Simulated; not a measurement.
# FeSnAg2S4, r2SCAN with spin-orbit coupling: a self-consistent calculation at fixed positions

Program: an electronic-structure code (development build), plane waves with its own PAW datasets. The cell is strained, with displaced atoms. It was generated, and needn't be a real material.

## Input

Lengths are in Å, energies in eV and positions fractional. Keys for the starting density, mixing and convergence are left out.

```yaml
crystal:
  lattice:
    - [0.022094, 5.807381, 0.064842]
    - [5.708645, 0.022094, 0.194681]
    - [2.679507, 2.852833, -5.527809]
  atoms:
    - { symbol: Fe, position: [0.990229, 0.999868, 0.007063], spin: 4, spin_axis: [-0.68189, 0.68024, 0.2689] }
    - { symbol: Sn, position: [0.494561, 0.494322, 0.994658] }
    - { symbol: Ag, position: [0.257557, 0.748069, 0.491487] }
    - { symbol: Ag, position: [0.736672, 0.247128, 0.497119] }
    - { symbol: S, position: [0.387789, 0.386093, 0.731747] }
    - { symbol: S, position: [0.63412, 0.104901, 0.237734] }
    - { symbol: S, position: [0.876094, 0.888043, 0.750494] }
    - { symbol: S, position: [0.110525, 0.627969, 0.26582] }
kpoints:
  mp_grid: { grid: [4, 4, 3], shift: [0.0, 0.5, 0.0] }
magnetization:
  noncollinear: true
  spin_orbit: true
scf:
  occupations: { method: fermi_dirac }
hamiltonian:
  pseudopotentials: { kind: paw_fr }
  xc: r2scan
basis:
  ecutwfc: 500
```

## Result

- Free energy: -29329.8193 eV per cell, -3666.2274 eV per atom (its zero depends on the PAW datasets)
- Energy extrapolated to zero smearing: -29329.8096 eV per cell
- Valence electrons: 92
- k-points at the start of the run: 48
- Spin: spinor wavefunctions
- Total spin moment of the cell: about (-2.7, 2.7, 1.1) μB

Electrons near each atom are the smooth valence density's integral over a sphere (radii in Å: Fe 1.40, Sn 1.40, Ag 1.40, S 1.32). The spheres may overlap, only waves up to 11 Å⁻¹ are summed, and the values aren't ionic charges. The spin moments are the program's own, under a smooth weight round each atom that overlaps its neighbours', so an atom can show some of a neighbour's spin and they needn't add up to the total.

| Atom | Electrons | Spin moment (x, y, z), μB |
|---|---|---|
| Fe 1 | 15.16 | -2.25, 2.25, 0.89 |
| Sn 2 | 12.15 | 0.01, -0.01, 0.00 |
| Ag 3 | 18.22 | -0.03, 0.03, 0.01 |
| Ag 4 | 18.19 | -0.03, 0.03, 0.01 |
| S 5 | 5.47 | -0.03, 0.03, 0.01 |
| S 6 | 5.44 | -0.07, 0.07, 0.03 |
| S 7 | 5.35 | -0.06, 0.06, 0.02 |
| S 8 | 5.39 | -0.04, 0.04, 0.01 |

Long-wave Fourier components of the smooth valence density, as its integral over the cell times exp(-iG·r), in electrons:

| h k l | d, Å | Re | Im |
|---|---|---|---|
| 0 0 1 | 5.647 | -8.33 | -1.43 |
| 0 1 0 | 5.230 | 3.35 | 0.10 |
| 1 0 0 | 5.210 | 0.86 | 1.21 |
| 1 0 1 | 5.119 | 4.41 | -0.18 |
| 0 1 1 | 4.957 | 4.79 | -1.88 |
| 1 1 1 | 4.081 | -7.21 | 0.17 |
| 1 -1 0 | 4.054 | -7.11 | 1.24 |
| 1 1 0 | 3.411 | 48.6 | 15.1 |
| 1 -1 1 | 3.345 | 47.6 | 14.0 |
| 1 -1 -1 | 3.244 | 46.5 | -11.6 |
| 0 1 -1 | 3.242 | 2.94 | 0.67 |
| 1 1 2 | 3.213 | 46.7 | -8.01 |
| 1 0 -1 | 3.191 | 5.07 | 2.23 |
| 1 0 2 | 3.128 | 2.56 | -0.50 |

This state isn't known to be the ground state.
